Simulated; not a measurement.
# CsCd4As3, PBE: a self-consistent calculation at fixed positions

Program: an electronic-structure code (development build), plane waves with its own PAW datasets. The cell is strained, with displaced atoms. It was generated, and needn't be a real material.

## Input

Lengths are in Å, energies in eV and positions fractional. Keys for the starting density, mixing and convergence are left out.

```yaml
crystal:
  lattice:
    - [4.556493, 0.010746, 0.017807]
    - [0.010746, 4.453316, 0.018409]
    - [0.042695, 0.044139, 11.022363]
  atoms:
    - { symbol: Cs, position: [0.022018, 0.028276, 0.490681] }
    - { symbol: Cd, position: [0.030367, 0.533835, 0.168186] }
    - { symbol: Cd, position: [0.502614, 0.002324, 0.169355] }
    - { symbol: Cd, position: [0.989741, 0.530443, 0.853198] }
    - { symbol: Cd, position: [0.549239, 0.965167, 0.829317] }
    - { symbol: As, position: [0.47389, 0.485169, 0.308285] }
    - { symbol: As, position: [0.490743, 0.479089, 0.684092] }
    - { symbol: As, position: [0.98393, 0.999788, 0.995583] }
kpoints:
  mp_grid: { grid: [4, 4, 2], shift: [0.5, 0.5, 0.5] }
magnetization:
  spin_polarized: false
scf:
  occupations: { method: fermi_dirac }
  lower_state_search: "off"
hamiltonian:
  pseudopotentials: { kind: paw }
  xc: pbe
basis:
  ecutwfc: 420
```

## Result

- Free energy: -53258.6294 eV per cell, -6657.3287 eV per atom (its zero depends on the PAW datasets)
- Energy extrapolated to zero smearing: -53258.6288 eV per cell
- Valence electrons: 134
- k-points at the start of the run: 16
- Spin: not polarised

Electrons near each atom are the smooth valence density's integral over a sphere (radii in Å: Cs 1.40, Cd 1.40, As 1.40). The spheres may overlap, only waves up to 11 Å⁻¹ are summed, and the values aren't ionic charges.

| Atom | Electrons |
|---|---|
| Cs 1 | 6.69 |
| Cd 2 | 18.73 |
| Cd 3 | 18.72 |
| Cd 4 | 18.73 |
| Cd 5 | 18.74 |
| As 6 | 14.02 |
| As 7 | 13.90 |
| As 8 | 14.05 |

Long-wave Fourier components of the smooth valence density, as its integral over the cell times exp(-iG·r), in electrons:

| h k l | d, Å | Re | Im |
|---|---|---|---|
| 0 0 1 | 11.022 | 35.0 | -1.64 |
| 0 0 2 | 5.511 | -32.0 | 2.24 |
| 1 0 0 | 4.556 | -6.69 | 0.99 |
| 0 1 0 | 4.453 | -6.87 | 6.22 |
| 1 0 1 | 4.222 | 9.72 | 4.29 |
| 1 0 -1 | 4.199 | 27.3 | 4.70 |
| 0 1 1 | 4.141 | 12.0 | 8.06 |
| 0 1 -1 | 4.117 | 16.7 | 5.79 |
| 0 0 3 | 3.674 | -31.2 | 7.27 |
| 1 0 2 | 3.525 | 28.4 | 5.39 |
| 1 0 -2 | 3.498 | 40.5 | -3.39 |
| 0 1 2 | 3.478 | 22.9 | -3.15 |
| 0 1 -2 | 3.450 | 29.1 | -2.60 |
| 1 1 0 | 3.192 | -20.6 | 13.7 |

This state isn't known to be the ground state.
